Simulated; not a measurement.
# Cu4Li4S8, a composed functional: a self-consistent calculation at fixed positions

Program: an electronic-structure code (development build), plane waves with its own PAW datasets. The cell is a known structure type with other elements put in, at an estimated volume. It was generated, and needn't be a real material.

## Input

Lengths are in Å, energies in eV and positions fractional. Keys for the starting density, mixing and convergence are left out.

```yaml
crystal:
  lattice:
    - [3.77635038, 5.544917, 0.0]
    - [-3.20910667, 5.544917, 0.0]
    - [0.10176753, 0.23589886, 6.26489077]
  atoms:
    - { symbol: Cu, position: [0.506, 0.2282, 0.5138] }
    - { symbol: Cu, position: [0.494, 0.7718, 0.4862] }
    - { symbol: Li, position: [0.03, 0.7181, 0.013] }
    - { symbol: Li, position: [0.97, 0.2819, 0.987] }
    - { symbol: Cu, position: [0.9187, 0.8064, 0.4977] }
    - { symbol: Cu, position: [0.0813, 0.1936, 0.5023] }
    - { symbol: S, position: [0.1033, 0.4336, 0.7569] }
    - { symbol: S, position: [0.8967, 0.5664, 0.2431] }
    - { symbol: S, position: [0.6638, 0.899, 0.7863] }
    - { symbol: S, position: [0.3362, 0.101, 0.2137] }
    - { symbol: S, position: [0.1349, 0.8809, 0.771] }
    - { symbol: S, position: [0.8651, 0.1191, 0.229] }
    - { symbol: S, position: [0.6979, 0.3757, 0.7441] }
    - { symbol: S, position: [0.3021, 0.6243, 0.2559] }
    - { symbol: Li, position: [0.537, 0.1986, 0.009] }
    - { symbol: Li, position: [0.463, 0.8014, 0.991] }
kpoints:
  mp_grid: { grid: [3, 3, 3], shift: [0.0, 0.0, 0.0] }
magnetization:
  spin_polarized: false
scf:
  occupations: { method: fermi_dirac, width: 0.0404 }
  lower_state_search: "off"
hamiltonian:
  pseudopotentials: { kind: paw }
  xc: { exchange: r2scan, correlation: pbe }
basis:
  ecutwfc: 500
```

## Result

- Free energy: -34592.5857 eV per cell, -2162.0366 eV per atom (its zero depends on the PAW datasets)
- Energy extrapolated to zero smearing: -34592.5467 eV per cell
- Valence electrons: 136
- k-points at the start of the run: 14
- Spin: not polarised

Electrons near each atom are the smooth valence density's integral over a sphere (radii in Å: Cu 1.40, Li 1.40, S 1.32). The spheres may overlap, only waves up to 11 Å⁻¹ are summed, and the values aren't ionic charges.

| Atom | Electrons |
|---|---|
| Cu 1 | 18.17 |
| Cu 2 | 18.17 |
| Li 3 | 3.73 |
| Li 4 | 3.73 |
| Cu 5 | 18.51 |
| Cu 6 | 18.51 |
| S 7 | 5.28 |
| S 8 | 5.28 |
| S 9 | 5.39 |
| S 10 | 5.39 |
| S 11 | 5.29 |
| S 12 | 5.29 |
| S 13 | 5.19 |
| S 14 | 5.19 |
| Li 15 | 3.33 |
| Li 16 | 3.33 |

Long-wave Fourier components of the smooth valence density, as its integral over the cell times exp(-iG·r), in electrons:

| h k l | d, Å | Re | Im |
|---|---|---|---|
| 0 0 1 | 6.265 | -56.6 | 0.00 |
| 1 0 0 | 6.043 | 1.71 | 0.00 |
| 0 1 0 | 5.774 | 16.6 | 0.00 |
| 1 1 0 | 5.541 | -9.37 | 0.00 |
| 1 0 1 | 4.423 | 0.87 | 0.00 |
| 1 0 -1 | 4.279 | 7.61 | 0.00 |
| 0 1 1 | 4.262 | -10.9 | 0.00 |
| 1 1 1 | 4.230 | 4.44 | 0.00 |
| 0 1 -1 | 4.229 | -15.3 | 0.00 |
| 1 1 -1 | 4.075 | 8.78 | 0.00 |
| 1 -1 0 | 3.488 | 8.73 | 0.00 |
| 2 1 0 | 3.335 | -15.4 | 0.00 |
| 1 2 0 | 3.198 | -1.33 | 0.00 |
| 0 0 2 | 3.132 | 44.7 | 0.00 |

This state isn't known to be the ground state.
